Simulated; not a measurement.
# CeSn2Ni2, r2SCAN with spin-orbit coupling: a self-consistent calculation at fixed positions

Program: an electronic-structure code (development build), plane waves with its own PAW datasets. The cell is strained, with displaced atoms. It was generated, and needn't be a real material.

## Input

Lengths are in Å, energies in eV and positions fractional. Keys for the starting density, mixing and convergence are left out.

```yaml
crystal:
  lattice:
    - [0.052798, 4.396045, -0.033848]
    - [4.462781, 0.052798, 0.00134]
    - [2.256257, 2.263107, -5.217295]
  atoms:
    - { symbol: Ce, position: [0.996614, 0.993245, 0.992695], spin: 1, spin_axis: [-0.18499, 0.66846, 0.72037] }
    - { symbol: Sn, position: [0.37573, 0.368886, 0.259262] }
    - { symbol: Sn, position: [0.622743, 0.628304, 0.743956] }
    - { symbol: Ni, position: [0.755814, 0.255115, 0.49547], spin: 2, spin_axis: [-0.18499, 0.66846, 0.72037] }
    - { symbol: Ni, position: [0.250894, 0.757522, 0.492383], spin: 2, spin_axis: [-0.18499, 0.66846, 0.72037] }
kpoints:
  mp_grid: { grid: [5, 5, 4], shift: [0.0, 0.0, 0.5] }
magnetization:
  noncollinear: true
  spin_orbit: true
scf:
  occupations: { method: cold, width: 0.0602 }
hamiltonian:
  pseudopotentials: { kind: paw_fr }
  xc: r2scan
basis:
  ecutwfc: 500
```

## Result

- Free energy: -30321.6740 eV per cell, -6064.3348 eV per atom (its zero depends on the PAW datasets)
- Energy extrapolated to zero smearing: -30321.6740 eV per cell
- Valence electrons: 76
- k-points at the start of the run: 100
- Spin: spinor wavefunctions
- Total spin moment of the cell: about (-0.2, 0.7, 0.7) μB

Electrons near each atom are the smooth valence density's integral over a sphere (radii in Å: Ce 1.40, Sn 1.40, Ni 1.38). The spheres may overlap, only waves up to 11 Å⁻¹ are summed, and the values aren't ionic charges. The spin moments are the program's own, under a smooth weight round each atom that overlaps its neighbours', so an atom can show some of a neighbour's spin and they needn't add up to the total.

| Atom | Electrons | Spin moment (x, y, z), μB |
|---|---|---|
| Ce 1 | 9.21 | -0.16, 0.58, 0.63 |
| Sn 2 | 12.56 | 0.00, 0.00, 0.00 |
| Sn 3 | 12.54 | 0.00, 0.00, 0.00 |
| Ni 4 | 17.67 | 0.00, -0.01, -0.01 |
| Ni 5 | 17.67 | 0.00, -0.01, -0.01 |

Long-wave Fourier components of the smooth valence density, as the integral over the cell of the density times exp(-iG·r), in electrons:

| h k l | d, Å | Re | Im |
|---|---|---|---|
| 0 0 1 | 5.201 | -25.3 | -0.85 |
| 0 1 0 | 4.102 | -6.91 | 0.17 |
| 0 1 1 | 4.099 | -7.26 | 0.63 |
| 1 0 1 | 4.070 | -7.50 | 0.52 |
| 1 0 0 | 4.026 | -7.22 | 0.07 |
| 1 1 1 | 3.169 | -6.06 | 1.25 |
| 1 -1 0 | 3.094 | -6.28 | -0.69 |
| 1 0 2 | 2.742 | 16.4 | 0.31 |
| 0 1 -1 | 2.739 | 14.8 | 0.24 |
| 0 1 2 | 2.736 | 14.8 | 0.38 |
| 1 1 2 | 2.719 | 28.5 | 0.99 |
| 1 0 -1 | 2.702 | 14.4 | 0.08 |
| 1 1 0 | 2.694 | 29.2 | -1.35 |
| 1 -1 1 | 2.672 | 28.0 | 1.57 |

This state isn't known to be the ground state. An open f shell has many self-consistent states, and a run often ends in a higher one.
